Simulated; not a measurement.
# TlCa2F6Nb, a composed functional: a self-consistent calculation at fixed positions

Program: an electronic-structure code (development build), plane waves with its own PAW datasets. The cell is a known structure type with other elements put in, at an estimated volume. It was generated, and needn't be a real material.

## Input

Lengths are in Å, energies in eV and positions fractional. Keys for the starting density, mixing and convergence are left out.

```yaml
crystal:
  lattice:
    - [0.0, 4.450301, 4.450301]
    - [4.450301, 0.0, 4.450301]
    - [4.450301, 4.450301, 0.0]
  atoms:
    - { symbol: Tl, position: [0.5, 0.5, 0.5] }
    - { symbol: Ca, position: [0.25, 0.25, 0.25] }
    - { symbol: Ca, position: [0.75, 0.75, 0.75] }
    - { symbol: F, position: [0.782, 0.218, 0.218] }
    - { symbol: F, position: [0.218, 0.782, 0.218] }
    - { symbol: F, position: [0.218, 0.782, 0.782] }
    - { symbol: F, position: [0.782, 0.218, 0.782] }
    - { symbol: F, position: [0.218, 0.218, 0.782] }
    - { symbol: F, position: [0.782, 0.782, 0.218] }
    - { symbol: Nb, position: [0.0, 0.0, 0.0] }
kpoints:
  mp_grid: { grid: [2, 2, 2], shift: [0, 0, 0] }
magnetization:
  spin_polarized: false
scf:
  occupations: { method: fermi_dirac }
hamiltonian:
  pseudopotentials: { kind: paw }
  xc:
    exchange: pbe
    correlation: pbe
    exx: { coeff: 0.108, omega: 0.226 }
basis:
  ecutwfc: 420
```

## Result

The hybrid ran on the mesh above. Its free energy and density were then corrected to a 4×4×4 mesh, by adding the change that a PBE run showed between the two meshes.

- Free energy: -24485.7345 eV per cell, -2448.5734 eV per atom (its zero depends on the PAW datasets)
- Valence electrons: 88
- k-points at the start of the run: 3
- Spin: not polarised

Electrons near each atom are the smooth valence density's integral over a sphere (radii in Å: Tl 1.40, Ca 1.40, F 0.96, Nb 1.40). The spheres may overlap, only waves up to 11 Å⁻¹ are summed, and the values aren't ionic charges.

| Atom | Electrons |
|---|---|
| Tl 1 | 11.29 |
| Ca 2 | 8.25 |
| Ca 3 | 8.25 |
| F 4 | 6.76 |
| F 5 | 6.76 |
| F 6 | 6.76 |
| F 7 | 6.76 |
| F 8 | 6.76 |
| F 9 | 6.76 |
| Nb 10 | 12.37 |

Long-wave Fourier components of the smooth valence density, as its integral over the cell times exp(-iG·r), in electrons:

| h k l | d, Å | Re | Im |
|---|---|---|---|
| 0 0 1 | 5.139 | 7.43 | 0.00 |
| 0 1 0 | 5.139 | 7.43 | 0.00 |
| 1 0 0 | 5.139 | 7.43 | 0.00 |
| 1 1 1 | 5.139 | 7.43 | 0.00 |
| 0 1 1 | 4.450 | 18.1 | 0.00 |
| 1 0 1 | 4.450 | 18.1 | 0.00 |
| 1 1 0 | 4.450 | 18.1 | 0.00 |
| 1 2 1 | 3.147 | 16.4 | 0.00 |
| 2 1 1 | 3.147 | 16.4 | 0.00 |
| 0 1 -1 | 3.147 | 16.4 | 0.00 |
| 1 0 -1 | 3.147 | 16.4 | 0.00 |
| 1 1 2 | 3.147 | 16.4 | 0.00 |
| 1 -1 0 | 3.147 | 16.4 | 0.00 |
| 0 1 2 | 2.684 | -1.86 | 0.00 |

This state isn't known to be the ground state.
